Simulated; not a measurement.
# ClIr, HSE06: a self-consistent calculation at fixed positions

Program: an electronic-structure code (development build), plane waves with its own PAW datasets. The cell is a known structure type with other elements put in, at an estimated volume. It was generated, and needn't be a real material.

## Input

Lengths are in Å, energies in eV and positions fractional. Keys for the starting density, mixing and convergence are left out.

```yaml
crystal:
  lattice:
    - [0.0, 2.78240339, 2.78240339]
    - [2.78240339, 0.0, 2.78240339]
    - [2.78240339, 2.78240339, 0.0]
  atoms:
    - { symbol: Cl, position: [0.0, 0.0, 0.0] }
    - { symbol: Ir, position: [0.25, 0.25, 0.25], spin: 1.0 }
kpoints:
  mp_grid: { grid: [6, 6, 6], shift: [0, 0, 0] }
magnetization:
  spin_polarized: true
scf:
  occupations: { method: fermi_dirac, width: 0.0128 }
hamiltonian:
  pseudopotentials: { kind: paw }
  xc: hse06
basis:
  ecutwfc: 420
```

## Result

- Free energy: -13014.4140 eV per cell, -6507.2070 eV per atom (its zero depends on the PAW datasets)
- Energy extrapolated to zero smearing: -13014.4138 eV per cell
- Valence electrons: 24
- k-points at the start of the run: 16
- Spin: collinear
- Total spin moment of the cell: about 2.1 μB

Electrons near each atom are the smooth valence density's integral over a sphere (radii in Å: Cl 1.28, Ir 1.40). The spheres may overlap, only waves up to 11 Å⁻¹ are summed, and the values aren't ionic charges. The spin moments are the program's own, from other spheres that don't overlap.

| Atom | Electrons | Spin moment, μB |
|---|---|---|
| Cl 1 | 6.46 | 0.23 |
| Ir 2 | 15.78 | 1.55 |

Long-wave Fourier components of the smooth valence density, as its integral over the cell times exp(-iG·r), in electrons:

| h k l | d, Å | Re | Im |
|---|---|---|---|
| 0 0 1 | 3.213 | 3.72 | -10.6 |
| 0 1 0 | 3.213 | 3.72 | -10.6 |
| 1 0 0 | 3.213 | 3.72 | -10.6 |
| 1 1 1 | 3.213 | 3.72 | 10.6 |
| 0 1 1 | 2.782 | -6.17 | 0.00 |
| 1 0 1 | 2.782 | -6.17 | 0.00 |
| 1 1 0 | 2.782 | -6.17 | 0.00 |
| 1 2 1 | 1.968 | 6.89 | 0.00 |
| 2 1 1 | 1.968 | 6.89 | 0.00 |
| 0 1 -1 | 1.968 | 6.89 | 0.00 |
| 1 0 -1 | 1.968 | 6.89 | 0.00 |
| 1 1 2 | 1.968 | 6.89 | 0.00 |
| 1 -1 0 | 1.968 | 6.89 | 0.00 |
| 0 1 2 | 1.678 | 0.58 | 3.97 |

This state isn't known to be the ground state.
